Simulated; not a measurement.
# CrRbF6, PBE: a self-consistent calculation at fixed positions

Program: an electronic-structure code (development build), plane waves with its own PAW datasets. The cell is a crystal's, with a point defect. It was generated, and needn't be a real material.

## Input

Lengths are in Å, energies in eV and positions fractional. Keys for the starting density, mixing and convergence are left out.

```yaml
crystal:
  lattice:
    - [-0.046198, 4.283767, 4.35051]
    - [4.191483, 0.051681, 4.252631]
    - [4.335493, 4.329898, -0.092329]
  atoms:
    - { symbol: Cr, position: [0.989553, 0.993589, 0.984228] }
    - { symbol: Rb, position: [0.23513, 0.283312, 0.245675] }
    - { symbol: F, position: [0.802332, 0.164679, 0.235331] }
    - { symbol: F, position: [0.18757, 0.8316, 0.169213] }
    - { symbol: F, position: [0.207363, 0.833914, 0.795914] }
    - { symbol: F, position: [0.77009, 0.209606, 0.781558] }
    - { symbol: F, position: [0.196459, 0.207963, 0.809345] }
    - { symbol: F, position: [0.810065, 0.730519, 0.215416] }
kpoints:
  mp_grid: { grid: [4, 4, 4], shift: [0.0, 0.0, 0.0] }
magnetization:
  spin_polarized: false
scf:
  occupations: { method: fermi_dirac }
  lower_state_search: "off"
hamiltonian:
  pseudopotentials: { kind: paw }
  xc: pbe
basis:
  ecutwfc: 420
```

## Result

- Free energy: -11496.3486 eV per cell, -1437.0436 eV per atom (its zero depends on the PAW datasets)
- Energy extrapolated to zero smearing: -11496.2224 eV per cell
- Valence electrons: 65
- k-points at the start of the run: 36
- Spin: not polarised

Electrons near each atom are the smooth valence density's integral over a sphere (radii in Å: Cr 1.40, Rb 1.40, F 0.96). The spheres may overlap, only waves up to 11 Å⁻¹ are summed, and the values aren't ionic charges.

| Atom | Electrons |
|---|---|
| Cr 1 | 17.00 |
| Rb 2 | 7.45 |
| F 3 | 6.67 |
| F 4 | 6.78 |
| F 5 | 6.90 |
| F 6 | 6.66 |
| F 7 | 6.68 |
| F 8 | 6.64 |

Long-wave Fourier components of the smooth valence density, as its integral over the cell times exp(-iG·r), in electrons:

| h k l | d, Å | Re | Im |
|---|---|---|---|
| 0 0 1 | 5.079 | 22.2 | -5.31 |
| 1 0 0 | 5.006 | 23.6 | -5.25 |
| 1 1 1 | 4.937 | 21.5 | 8.52 |
| 0 1 0 | 4.857 | 22.1 | -6.28 |
| 1 1 0 | 4.345 | 18.1 | -0.38 |
| 0 1 1 | 4.283 | 20.3 | 5.12 |
| 1 0 1 | 4.280 | 19.8 | -4.66 |
| 1 0 -1 | 3.119 | 6.14 | -1.43 |
| 1 1 2 | 3.063 | 6.48 | 1.79 |
| 2 1 1 | 3.052 | 4.88 | -2.72 |
| 0 1 -1 | 3.046 | 5.80 | -0.94 |
| 1 -1 0 | 2.993 | 7.58 | -2.74 |
| 1 2 1 | 2.985 | 7.03 | -1.05 |
| 1 1 -1 | 2.649 | 5.48 | -5.77 |

This state isn't known to be the ground state.
